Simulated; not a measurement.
# Pd4Sb8, BLYP: a self-consistent calculation at fixed positions

Program: an electronic-structure code (development build), plane waves with its own PAW datasets. The cell matches entry 9015863 of the Crystallography Open Database, at 0.986 times its volume per atom.

## Input

Lengths are in Å, energies in eV and positions fractional. Keys for the starting density, mixing and convergence are left out.

```yaml
crystal:
  lattice:
    - [6.4290108, 0.0, 0.0]
    - [0.0, 6.4290108, 0.0]
    - [0.0, 0.0, 6.4290108]
  atoms:
    - { symbol: Pd, position: [0.0, 0.0, 0.0] }
    - { symbol: Pd, position: [0.5, 0.0, 0.5] }
    - { symbol: Pd, position: [0.5, 0.5, 0.0] }
    - { symbol: Pd, position: [0.0, 0.5, 0.5] }
    - { symbol: Sb, position: [0.371, 0.371, 0.371] }
    - { symbol: Sb, position: [0.129, 0.629, 0.871] }
    - { symbol: Sb, position: [0.871, 0.129, 0.629] }
    - { symbol: Sb, position: [0.629, 0.871, 0.129] }
    - { symbol: Sb, position: [0.629, 0.629, 0.629] }
    - { symbol: Sb, position: [0.871, 0.371, 0.129] }
    - { symbol: Sb, position: [0.129, 0.871, 0.371] }
    - { symbol: Sb, position: [0.371, 0.129, 0.871] }
kpoints:
  mp_grid: { grid: [3, 3, 3], shift: [0.5, 0.5, 0.5] }
magnetization:
  spin_polarized: false
scf:
  occupations: { method: methfessel_paxton, width: 0.1899 }
  lower_state_search: "off"
hamiltonian:
  pseudopotentials: { kind: paw }
  xc: blyp
basis:
  ecutwfc: 420
```

## Result

- Free energy: -79962.0454 eV per cell, -6663.5038 eV per atom (its zero depends on the PAW datasets)
- Energy extrapolated to zero smearing: -79962.0470 eV per cell
- Valence electrons: 192
- k-points at the start of the run: 4
- Spin: not polarised

Electrons near each atom are the smooth valence density's integral over a sphere (radii in Å: Pd 1.40, Sb 1.40). The spheres may overlap, only waves up to 11 Å⁻¹ are summed, and the values aren't ionic charges.

| Atom | Electrons |
|---|---|
| Pd 1 | 17.58 |
| Pd 2 | 17.58 |
| Pd 3 | 17.58 |
| Pd 4 | 17.58 |
| Sb 5 | 13.20 |
| Sb 6 | 13.20 |
| Sb 7 | 13.20 |
| Sb 8 | 13.20 |
| Sb 9 | 13.20 |
| Sb 10 | 13.20 |
| Sb 11 | 13.20 |
| Sb 12 | 13.20 |

Long-wave Fourier components of the smooth valence density, as its integral over the cell times exp(-iG·r), in electrons:

| h k l | d, Å | Re | Im |
|---|---|---|---|
| 1 1 1 | 3.712 | 26.6 | 0.00 |
| 1 1 -1 | 3.712 | 26.6 | 0.00 |
| 1 -1 1 | 3.712 | 26.6 | 0.00 |
| 1 -1 -1 | 3.712 | 26.6 | 0.00 |
| 0 0 2 | 3.215 | 45.5 | 0.00 |
| 0 2 0 | 3.215 | 45.5 | 0.00 |
| 2 0 0 | 3.215 | 45.5 | 0.00 |
| 0 2 1 | 2.875 | 49.5 | 0.00 |
| 0 2 -1 | 2.875 | -49.5 | 0.00 |
| 1 0 2 | 2.875 | 49.5 | 0.00 |
| 1 0 -2 | 2.875 | -49.5 | 0.00 |
| 2 1 0 | 2.875 | 49.5 | 0.00 |
| 2 -1 0 | 2.875 | -49.5 | 0.00 |
| 1 1 2 | 2.625 | -31.4 | 0.00 |

This state isn't known to be the ground state.
